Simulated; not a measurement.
# Co2ScSn, PBE with spin-orbit coupling: a self-consistent calculation at fixed positions

Program: an electronic-structure code (development build), plane waves with its own PAW datasets. The cell is strained, with displaced atoms. It was generated, and needn't be a real material.

## Input

Lengths are in Å, energies in eV and positions fractional. Keys for the starting density, mixing and convergence are left out.

```yaml
crystal:
  lattice:
    - [0.094968, 3.175331, 3.130229]
    - [3.154842, 0.070129, 3.155068]
    - [3.156969, 3.202297, 0.068002]
  atoms:
    - { symbol: Co, position: [0.252925, 0.23776, 0.249412] }
    - { symbol: Co, position: [0.773403, 0.733097, 0.750927] }
    - { symbol: Sc, position: [0.500268, 0.501556, 0.500061] }
    - { symbol: Sn, position: [0.015387, 0.997114, 0.993047] }
kpoints:
  mp_grid: { grid: [5, 5, 5], shift: [0.0, 0.0, 0.5] }
magnetization:
  noncollinear: true
  spin_orbit: true
scf:
  occupations: { method: gaussian, width: 0.0609 }
hamiltonian:
  pseudopotentials: { kind: paw_fr }
  xc: pbe
basis:
  ecutwfc: 420
```

## Result

- Free energy: -18416.3584 eV per cell, -4604.0896 eV per atom (its zero depends on the PAW datasets)
- Energy extrapolated to zero smearing: -18416.3485 eV per cell
- Valence electrons: 59
- k-points at the start of the run: 63
- Spin: spinor wavefunctions, with every site's spin moment under 0.01 μB

Electrons near each atom are the smooth valence density's integral over a sphere (radii in Å: Co 1.39, Sc 1.40, Sn 1.40). The spheres may overlap, only waves up to 11 Å⁻¹ are summed, and the values aren't ionic charges.

| Atom | Electrons |
|---|---|
| Co 1 | 16.73 |
| Co 2 | 16.73 |
| Sc 3 | 9.78 |
| Sn 4 | 12.45 |

Long-wave Fourier components of the smooth valence density, as the integral over the cell of the density times exp(-iG·r), in electrons:

| h k l | d, Å | Re | Im |
|---|---|---|---|
| 1 1 1 | 3.696 | 0.59 | -0.26 |
| 0 0 1 | 3.590 | 2.20 | 0.41 |
| 0 1 0 | 3.588 | 1.67 | 0.21 |
| 1 0 0 | 3.549 | 3.78 | -1.04 |
| 1 0 1 | 3.152 | -10.6 | 1.71 |
| 1 1 0 | 3.107 | -10.8 | -0.97 |
| 0 1 1 | 3.106 | -10.7 | -1.89 |
| 1 1 2 | 2.247 | 31.7 | 0.14 |
| 1 2 1 | 2.230 | 31.4 | 1.88 |
| 2 1 1 | 2.228 | 31.2 | -2.40 |
| 0 1 -1 | 2.199 | 31.0 | 1.72 |
| 1 -1 0 | 2.179 | 30.4 | -4.18 |
| 1 0 -1 | 2.165 | 30.5 | -2.47 |
| 2 1 2 | 1.925 | 3.34 | -0.56 |

A later search on this cell and these settings reached a state 36 meV per atom lower, so the state above isn't the ground state.
